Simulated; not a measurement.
# HgSe, a composed functional: a self-consistent calculation at fixed positions

Program: an electronic-structure code (development build), plane waves with its own PAW datasets. The system is an isolated atom, molecule or cluster in a periodic box.

## Input

Lengths are in Å, energies in eV and positions fractional. Keys for the starting density, mixing and convergence are left out.

```yaml
crystal:
  lattice:
    - [13.475704, 0.0, 0.0]
    - [0.0, 11.723927, 0.0]
    - [0.0, 0.0, 11.269853]
  atoms:
    - { symbol: Hg, position: [0.739592, 0.880789, 0.144982] }
    - { symbol: Se, position: [0.872612, 0.719359, 0.057227] }
kpoints:
  mp_grid: { grid: [1, 1, 1], shift: [0.0, 0.0, 0.0] }
magnetization:
  spin_polarized: false
scf:
  occupations: { method: fermi_dirac }
  lower_state_search: "off"
hamiltonian:
  pseudopotentials: { kind: paw }
  xc: { exchange: { rpbe: 0.85, rpw86: 0.15 }, correlation: pbe }
basis:
  ecutwfc: 420
```

## Result

- Free energy: -19315.3161 eV per cell, -9657.6581 eV per atom (its zero depends on the PAW datasets)
- Energy extrapolated to zero smearing: -19315.1705 eV per cell
- Valence electrons: 36
- k-points at the start of the run: 1
- Spin: not polarised

Electrons near each atom are the smooth valence density's integral over a sphere (radii in Å: Hg 1.40, Se 1.40). The spheres may overlap, only waves up to 11 Å⁻¹ are summed, and the values aren't ionic charges.

| Atom | Electrons |
|---|---|
| Hg 1 | 18.40 |
| Se 2 | 14.59 |

Long-wave Fourier components of the smooth valence density, as its integral over the cell times exp(-iG·r), in electrons:

| h k l | d, Å | Re | Im |
|---|---|---|---|
| 1 0 0 | 13.476 | 9.75 | 30.6 |
| 0 1 0 | 11.724 | 11.0 | 28.4 |
| 0 0 1 | 11.270 | 26.3 | -20.6 |
| 1 1 0 | 8.845 | -26.3 | 21.1 |
| 1 -1 0 | 8.845 | 20.6 | 1.85 |
| 1 0 1 | 8.645 | 27.7 | 18.8 |
| 1 0 -1 | 8.645 | -9.32 | 24.4 |
| 0 1 1 | 8.125 | 20.8 | 12.0 |
| 0 1 -1 | 8.125 | -9.56 | 31.2 |
| 1 1 1 | 6.958 | -6.99 | 29.8 |
| 1 1 -1 | 6.958 | -32.2 | 0.42 |
| 1 -1 1 | 6.958 | 21.6 | -14.8 |
| 1 -1 -1 | 6.958 | 8.26 | 9.13 |
| 2 0 0 | 6.738 | -18.2 | 12.4 |

This state isn't known to be the ground state.
